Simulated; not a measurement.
# Si4S4Hf4, a composed functional: a self-consistent calculation at fixed positions

Program: an electronic-structure code (development build), plane waves with its own PAW datasets. The cell is a known structure type with other elements put in, at an estimated volume, with no exact symmetry. It was generated, and needn't be a real material.

## Input

Lengths are in Å, energies in eV and positions fractional. Keys for the starting density, mixing and convergence are left out.

```yaml
crystal:
  lattice:
    - [6.94437636, -0.04226281, -0.04983451]
    - [-0.02113191, 3.60368566, -0.02365381]
    - [3.41555905, -0.07488937, 7.89666119]
  atoms:
    - { symbol: Si, position: [0.998734, 0.992131, 0.005185] }
    - { symbol: Si, position: [0.500376, 0.006274, 0.999363] }
    - { symbol: Si, position: [0.251528, 0.500472, 0.003163] }
    - { symbol: Si, position: [0.753279, 0.486026, 0.996542] }
    - { symbol: S, position: [0.191467, 0.510493, 0.615679] }
    - { symbol: S, position: [0.697116, 0.495078, 0.616689] }
    - { symbol: S, position: [0.054363, 0.010054, 0.389398] }
    - { symbol: S, position: [0.553265, 0.009804, 0.37628] }
    - { symbol: Hf, position: [0.362328, 0.501536, 0.274135] }
    - { symbol: Hf, position: [0.859092, 0.48881, 0.27132] }
    - { symbol: Hf, position: [0.379221, 0.988512, 0.732004] }
    - { symbol: Hf, position: [0.88275, 0.996804, 0.73666] }
kpoints:
  mp_grid: { grid: [3, 5, 3], shift: [0.5, 0.5, 0.5] }
magnetization:
  spin_polarized: false
scf:
  occupations: { method: fermi_dirac }
  lower_state_search: "off"
hamiltonian:
  pseudopotentials: { kind: paw }
  xc: { exchange: { b88: 0.13, slater: 0.87 }, correlation: pbesol }
basis:
  ecutwfc: 420
```

## Result

- Free energy: -67693.7337 eV per cell, -5641.1445 eV per atom (its zero depends on the PAW datasets)
- Energy extrapolated to zero smearing: -67693.6948 eV per cell
- Valence electrons: 144
- k-points at the start of the run: 23
- Spin: not polarised

Electrons near each atom are the smooth valence density's integral over a sphere (radii in Å: Si 1.40, S 1.32, Hf 1.40). The spheres may overlap, only waves up to 11 Å⁻¹ are summed, and the values aren't ionic charges.

| Atom | Electrons |
|---|---|
| Si 1 | 3.67 |
| Si 2 | 3.66 |
| Si 3 | 3.65 |
| Si 4 | 3.68 |
| S 5 | 5.45 |
| S 6 | 5.41 |
| S 7 | 5.42 |
| S 8 | 5.46 |
| Hf 9 | 24.12 |
| Hf 10 | 24.09 |
| Hf 11 | 24.06 |
| Hf 12 | 24.13 |

Long-wave Fourier components of the smooth valence density, as the integral over the cell of the density times exp(-iG·r), in electrons:

| h k l | d, Å | Re | Im |
|---|---|---|---|
| 0 0 1 | 7.920 | -14.0 | 0.13 |
| 1 0 0 | 6.393 | 0.19 | -0.01 |
| 1 0 1 | 6.326 | 0.99 | 1.91 |
| 1 0 -1 | 4.233 | -0.10 | -0.11 |
| 1 0 2 | 4.174 | -0.17 | -0.56 |
| 0 0 2 | 3.960 | -69.1 | 3.37 |
| 0 1 0 | 3.603 | 0.00 | 0.17 |
| 0 1 -1 | 3.297 | 4.80 | -64.9 |
| 0 1 1 | 3.263 | -1.47 | 64.7 |
| 2 0 0 | 3.197 | -3.66 | 64.4 |
| 2 0 2 | 3.163 | 0.40 | -63.3 |
| 1 -1 1 | 3.153 | 0.73 | 0.42 |
| 1 -1 0 | 3.147 | -1.63 | 0.89 |
| 1 1 0 | 3.131 | 2.64 | -1.87 |

This state isn't known to be the ground state.
